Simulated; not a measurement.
# Sn2H2, PBE: a self-consistent calculation at fixed positions

Program: an electronic-structure code (development build), plane waves with its own PAW datasets. The cell is a known structure type with other elements put in, at an estimated volume. It was generated, and needn't be a real material.

## Input

Lengths are in Å, energies in eV and positions fractional. Keys for the starting density, mixing and convergence are left out.

```yaml
crystal:
  lattice:
    - [3.80906, 0.0, 0.0]
    - [0.0, 3.80906, 0.0]
    - [0.0, 0.0, 4.842714]
  atoms:
    - { symbol: Sn, position: [0.25, 0.25, 0.2377] }
    - { symbol: Sn, position: [0.75, 0.75, 0.7623] }
    - { symbol: H, position: [0.75, 0.25, 0.0] }
    - { symbol: H, position: [0.25, 0.75, 0.0] }
kpoints:
  mp_grid: { grid: [5, 5, 4], shift: [0.0, 0.0, 0.5] }
magnetization:
  spin_polarized: false
scf:
  occupations: { method: fermi_dirac }
  lower_state_search: "off"
hamiltonian:
  pseudopotentials: { kind: paw }
  xc: pbe
basis:
  ecutwfc: 420
```

## Result

- Free energy: -12078.1867 eV per cell, -3019.5467 eV per atom (its zero depends on the PAW datasets)
- Energy extrapolated to zero smearing: -12078.1616 eV per cell
- Valence electrons: 30
- k-points at the start of the run: 12
- Spin: not polarised

Electrons near each atom are the smooth valence density's integral over a sphere (radii in Å: Sn 1.40, H 0.66). The spheres may overlap, only waves up to 11 Å⁻¹ are summed, and the values aren't ionic charges.

| Atom | Electrons |
|---|---|
| Sn 1 | 12.09 |
| Sn 2 | 12.09 |
| H 3 | 0.61 |
| H 4 | 0.61 |

Long-wave Fourier components of the smooth valence density, as its integral over the cell times exp(-iG·r), in electrons:

| h k l | d, Å | Re | Im |
|---|---|---|---|
| 0 0 1 | 4.843 | 3.36 | 0.00 |
| 0 1 1 | 2.994 | -16.1 | 0.00 |
| 0 1 -1 | 2.994 | 16.1 | 0.00 |
| 1 0 1 | 2.994 | -16.1 | 0.00 |
| 1 0 -1 | 2.994 | 16.1 | 0.00 |
| 1 1 0 | 2.693 | -13.5 | 0.00 |
| 1 -1 0 | 2.693 | 13.5 | 0.00 |
| 0 0 2 | 2.421 | -11.9 | 0.00 |
| 1 1 1 | 2.354 | 0.10 | 0.00 |
| 1 1 -1 | 2.354 | 0.10 | 0.00 |
| 1 -1 1 | 2.354 | -0.10 | 0.00 |
| 1 -1 -1 | 2.354 | -0.10 | 0.00 |
| 0 1 2 | 2.043 | -1.65 | 0.00 |
| 0 1 -2 | 2.043 | 1.65 | 0.00 |

This state isn't known to be the ground state.
